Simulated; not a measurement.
# F6ReK2, r2SCAN: a self-consistent calculation at fixed positions

Program: an electronic-structure code (development build), plane waves with its own PAW datasets. The cell is a slab in vacuum. It was generated, and needn't be a real material.

## Input

Lengths are in Å, energies in eV and positions fractional. Keys for the starting density, mixing and convergence are left out.

```yaml
crystal:
  lattice:
    - [4.547291, 0.0, 0.0]
    - [-0.002805, -5.858885, 0.0]
    - [0.0, 0.0, 21.28106343]
  atoms:
    - { symbol: F, position: [0.763233, 0.619671, 0.40130443] }
    - { symbol: F, position: [0.772596, 0.879038, 0.51842192] }
    - { symbol: F, position: [0.748796, 0.122276, 0.39941613] }
    - { symbol: F, position: [0.224285, 0.117327, 0.47902328] }
    - { symbol: F, position: [0.241061, 0.630333, 0.48288415] }
    - { symbol: F, position: [0.221401, 0.375255, 0.59970379] }
    - { symbol: Re, position: [0.00251, 0.874678, 0.4426815] }
    - { symbol: K, position: [0.298082, 0.881764, 0.60058387] }
    - { symbol: K, position: [0.720856, 0.371931, 0.51927508] }
kpoints:
  mp_grid: { grid: [4, 3, 1], shift: [0.0, 0.5, 0.0] }
magnetization:
  spin_polarized: true
scf:
  occupations: { method: fermi_dirac }
hamiltonian:
  pseudopotentials: { kind: paw }
  xc: r2scan
efield:
  axis: 3
  dipole_correction: true
  amplitude: -0.137
basis:
  ecutwfc: 500
```

## Result

- Free energy: -18827.4758 eV per cell, -2091.9418 eV per atom (its zero depends on the PAW datasets)
- Energy extrapolated to zero smearing: -18827.4751 eV per cell
- Valence electrons: 75
- k-points at the start of the run: 7
- Spin: collinear
- Total spin moment of the cell: about 3.0 μB

Electrons near each atom are the smooth valence density's integral over a sphere (radii in Å: F 0.96, Re 1.40, K 1.40). The spheres may overlap, only waves up to 11 Å⁻¹ are summed, and the values aren't ionic charges. The spin moments are the program's own, from other spheres that don't overlap.

| Atom | Electrons | Spin moment, μB |
|---|---|---|
| F 1 | 6.68 | 0.10 |
| F 2 | 6.75 | 0.05 |
| F 3 | 6.66 | 0.09 |
| F 4 | 6.76 | 0.11 |
| F 5 | 6.73 | 0.09 |
| F 6 | 6.67 | 0.00 |
| Re 7 | 13.67 | 1.37 |
| K 8 | 7.79 | 0.00 |
| K 9 | 7.81 | 0.00 |

Long-wave Fourier components of the smooth valence density, as the integral over the cell of the density times exp(-iG·r), in electrons:

| h k l | d, Å | Re | Im |
|---|---|---|---|
| 0 0 1 | 21.281 | -67.5 | -3.92 |
| 0 0 2 | 10.640 | 47.9 | 7.42 |
| 0 0 3 | 7.094 | -23.8 | -9.99 |
| 0 1 0 | 5.859 | 8.81 | 8.01 |
| 0 1 1 | 5.649 | -5.20 | -10.4 |
| 0 1 -1 | 5.649 | -11.0 | -4.57 |
| 0 0 4 | 5.320 | 3.61 | 11.1 |
| 0 1 2 | 5.132 | 0.90 | 11.4 |
| 0 1 -2 | 5.132 | 11.6 | 0.73 |
| 1 0 0 | 4.547 | 11.6 | -0.01 |
| 0 1 3 | 4.517 | 3.17 | -11.0 |
| 0 1 -3 | 4.517 | -10.7 | 2.83 |
| 1 0 1 | 4.447 | 1.20 | -4.66 |
| 1 0 -1 | 4.447 | -22.9 | 4.66 |

This state isn't known to be the ground state.
